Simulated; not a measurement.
# RuSr2N6, HSE06: a self-consistent calculation at fixed positions

Program: an electronic-structure code (development build), plane waves with its own PAW datasets. The cell is a known structure type with other elements put in, then strained and with its atoms displaced. It was generated, and needn't be a real material.

## Input

Lengths are in Å, energies in eV and positions fractional. Keys for the starting density, mixing and convergence are left out.

```yaml
crystal:
  lattice:
    - [0.11406, 3.783501, 3.864954]
    - [3.935611, -0.03828, 4.017294]
    - [3.860755, 3.860984, 0.036577]
  atoms:
    - { symbol: Ru, position: [0.005425, 0.997899, 0.00602] }
    - { symbol: Sr, position: [0.254266, 0.243817, 0.25232] }
    - { symbol: Sr, position: [0.755538, 0.743011, 0.745959] }
    - { symbol: "N", position: [0.773256, 0.223302, 0.225723] }
    - { symbol: "N", position: [0.22293, 0.774966, 0.227078] }
    - { symbol: "N", position: [0.222544, 0.770928, 0.776393] }
    - { symbol: "N", position: [0.772032, 0.224596, 0.779611] }
    - { symbol: "N", position: [0.226366, 0.217801, 0.773867] }
    - { symbol: "N", position: [0.775602, 0.776737, 0.223214] }
kpoints:
  mp_grid: { grid: [3, 2, 2], shift: [0, 0, 0] }
magnetization:
  spin_polarized: false
scf:
  occupations: { method: fermi_dirac }
hamiltonian:
  pseudopotentials: { kind: paw }
  xc: hse06
basis:
  ecutwfc: 420
```

## Result

The hybrid ran on the mesh above. Its free energy and density were then corrected to a 4×4×4 mesh, by adding the change that a PBE run showed between the two meshes.

- Free energy: -15259.3232 eV per cell, -1695.4804 eV per atom (its zero depends on the PAW datasets)
- Valence electrons: 66
- k-points at the start of the run: 8
- Spin: not polarised

Electrons near each atom are the smooth valence density's integral over a sphere (radii in Å: Ru 1.40, Sr 1.40, N 1.02). The spheres may overlap, only waves up to 11 Å⁻¹ are summed, and the values aren't ionic charges.

| Atom | Electrons |
|---|---|
| Ru 1 | 18.77 |
| Sr 2 | 8.11 |
| Sr 3 | 8.10 |
| N 4 | 4.93 |
| N 5 | 4.98 |
| N 6 | 4.83 |
| N 7 | 4.82 |
| N 8 | 4.91 |
| N 9 | 4.84 |

Long-wave Fourier components of the smooth valence density, as its integral over the cell times exp(-iG·r), in electrons:

| h k l | d, Å | Re | Im |
|---|---|---|---|
| 0 1 0 | 4.566 | 16.3 | 0.21 |
| 1 1 1 | 4.508 | 16.5 | -0.70 |
| 0 0 1 | 4.452 | 15.8 | -0.50 |
| 1 0 0 | 4.334 | 15.8 | -0.40 |
| 1 1 0 | 3.918 | 7.80 | -0.04 |
| 1 0 1 | 3.840 | 7.78 | -0.35 |
| 0 1 1 | 3.838 | 7.79 | -0.85 |
| 1 2 1 | 2.811 | 11.8 | -0.46 |
| 0 1 -1 | 2.785 | 11.7 | 0.76 |
| 1 1 2 | 2.730 | 11.2 | -0.45 |
| 2 1 1 | 2.702 | 11.0 | -0.85 |
| 1 -1 0 | 2.699 | 11.1 | -1.22 |
| 1 0 -1 | 2.677 | 10.8 | -0.06 |
| 1 2 0 | 2.404 | 6.30 | -0.12 |

This state isn't known to be the ground state.
